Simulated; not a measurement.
# Cs, PBE: a self-consistent calculation at fixed positions

Program: an electronic-structure code (development build), plane waves with its own PAW datasets. The system is an isolated atom, molecule or cluster in a periodic box.

## Input

Lengths are in Å, energies in eV and positions fractional. Keys for the starting density, mixing and convergence are left out.

```yaml
crystal:
  lattice:
    - [8.672776, 0.0, 0.0]
    - [0.0, 8.08885, 0.0]
    - [0.0, 0.0, 5.347895]
  atoms:
    - { symbol: Cs, position: [0.303161, 0.759844, 0.084204] }
kpoints:
  mp_grid: { grid: [1, 1, 1], shift: [0.0, 0.0, 0.0] }
magnetization:
  spin_polarized: false
scf:
  occupations: { method: fermi_dirac }
  lower_state_search: "off"
hamiltonian:
  pseudopotentials: { kind: paw }
  xc: pbe
basis:
  ecutwfc: 420
```

## Result

- Free energy: -5670.8196 eV per cell, -5670.8196 eV per atom (its zero depends on the PAW datasets)
- Energy extrapolated to zero smearing: -5670.7503 eV per cell
- Valence electrons: 9
- k-points at the start of the run: 1
- Spin: not polarised

Electrons near each atom are the smooth valence density's integral over a sphere (radii in Å: Cs 1.40). The spheres may overlap, only waves up to 11 Å⁻¹ are summed, and the values aren't ionic charges.

| Atom | Electrons |
|---|---|
| Cs 1 | 6.66 |

Long-wave Fourier components of the smooth valence density, as its integral over the cell times exp(-iG·r), in electrons:

| h k l | d, Å | Re | Im |
|---|---|---|---|
| 1 0 0 | 8.673 | -2.47 | -7.12 |
| 0 1 0 | 8.089 | 0.45 | 7.32 |
| 1 1 0 | 5.915 | 5.91 | -2.47 |
| 1 -1 0 | 5.915 | -6.17 | 1.72 |
| 0 0 1 | 5.348 | 5.03 | -2.94 |
| 1 0 1 | 4.552 | -3.96 | -3.39 |
| 1 0 -1 | 4.552 | 1.01 | -5.11 |
| 0 1 1 | 4.461 | 2.86 | 4.26 |
| 0 1 -1 | 4.461 | -2.31 | 4.58 |
| 2 0 0 | 4.336 | -4.02 | 3.18 |
| 0 2 0 | 4.044 | -4.73 | 0.59 |
| 1 1 1 | 3.967 | 2.76 | -3.66 |
| 1 1 -1 | 3.967 | 4.54 | 0.61 |
| 1 -1 1 | 3.967 | -3.19 | 3.29 |

This state isn't known to be the ground state.
